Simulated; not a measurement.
# I2Zn2O8H2, a composed functional: a self-consistent calculation at fixed positions

Program: an electronic-structure code (development build), plane waves with its own PAW datasets. The cell is strained, with displaced atoms. It was generated, and needn't be a real material.

## Input

Lengths are in Å, energies in eV and positions fractional. Keys for the starting density, mixing and convergence are left out.

```yaml
crystal:
  lattice:
    - [4.762588, -0.010282, -0.054737]
    - [2.393649, -5.806946, 0.067521]
    - [0.076235, 0.106894, -6.408219]
  atoms:
    - { symbol: I, position: [0.753949, 0.409546, 0.61265] }
    - { symbol: I, position: [0.177027, 0.613011, 0.127566] }
    - { symbol: Zn, position: [0.448155, 0.008637, 0.89468] }
    - { symbol: Zn, position: [0.471629, 0.009406, 0.396415] }
    - { symbol: O, position: [0.691844, 0.098784, 0.660893] }
    - { symbol: O, position: [0.822974, 0.890716, 0.162491] }
    - { symbol: O, position: [0.062328, 0.298159, 0.412388] }
    - { symbol: O, position: [0.342918, 0.685824, 0.933618] }
    - { symbol: O, position: [0.575136, 0.326867, 0.419261] }
    - { symbol: O, position: [0.893466, 0.681034, 0.927744] }
    - { symbol: O, position: [0.227644, 0.179068, 0.154292] }
    - { symbol: O, position: [0.388762, 0.822249, 0.64418] }
    - { symbol: H, position: [0.014365, 0.350814, 0.128318] }
    - { symbol: H, position: [0.378398, 0.695492, 0.653154] }
kpoints:
  mp_grid: { grid: [4, 3, 3], shift: [0.5, 0.5, 0.0] }
magnetization:
  spin_polarized: false
scf:
  occupations: { method: fermi_dirac, width: 0.1105 }
  lower_state_search: "off"
hamiltonian:
  pseudopotentials: { kind: paw }
  xc: { exchange: rpbe, correlation: vwn5 }
basis:
  ecutwfc: 420
```

## Result

- Free energy: -26507.1153 eV per cell, -1893.3654 eV per atom (its zero depends on the PAW datasets)
- Energy extrapolated to zero smearing: -26507.0672 eV per cell
- Valence electrons: 108
- k-points at the start of the run: 18
- Spin: not polarised

Electrons near each atom are the smooth valence density's integral over a sphere (radii in Å: I 1.40, Zn 1.40, O 0.95, H 0.66). The spheres may overlap, only waves up to 11 Å⁻¹ are summed, and the values aren't ionic charges.

| Atom | Electrons |
|---|---|
| I 1 | 16.04 |
| I 2 | 16.59 |
| Zn 3 | 11.28 |
| Zn 4 | 11.33 |
| O 5 | 5.62 |
| O 6 | 5.71 |
| O 7 | 5.80 |
| O 8 | 6.03 |
| O 9 | 5.91 |
| O 10 | 5.76 |
| O 11 | 5.72 |
| O 12 | 6.02 |
| H 13 | 0.70 |
| H 14 | 1.59 |

Long-wave Fourier components of the smooth valence density, as its integral over the cell times exp(-iG·r), in electrons:

| h k l | d, Å | Re | Im |
|---|---|---|---|
| 0 0 1 | 6.404 | -0.80 | -1.90 |
| 0 1 0 | 5.799 | 2.76 | 0.71 |
| 1 1 0 | 4.412 | -10.8 | -0.44 |
| 1 0 0 | 4.397 | -14.3 | -3.71 |
| 0 1 -1 | 4.371 | 2.49 | 24.6 |
| 0 1 1 | 4.230 | -1.56 | 25.3 |
| 1 0 1 | 3.684 | -4.79 | -29.7 |
| 1 1 1 | 3.649 | 7.86 | 25.8 |
| 1 1 -1 | 3.618 | -23.0 | 8.37 |
| 1 0 -1 | 3.568 | 24.7 | -7.94 |
| 0 0 2 | 3.202 | 9.08 | -7.03 |
| 1 2 0 | 3.009 | -35.9 | 3.70 |
| 1 -1 0 | 2.994 | -31.4 | -4.27 |
| 0 2 0 | 2.900 | 6.32 | -2.69 |

This state isn't known to be the ground state.
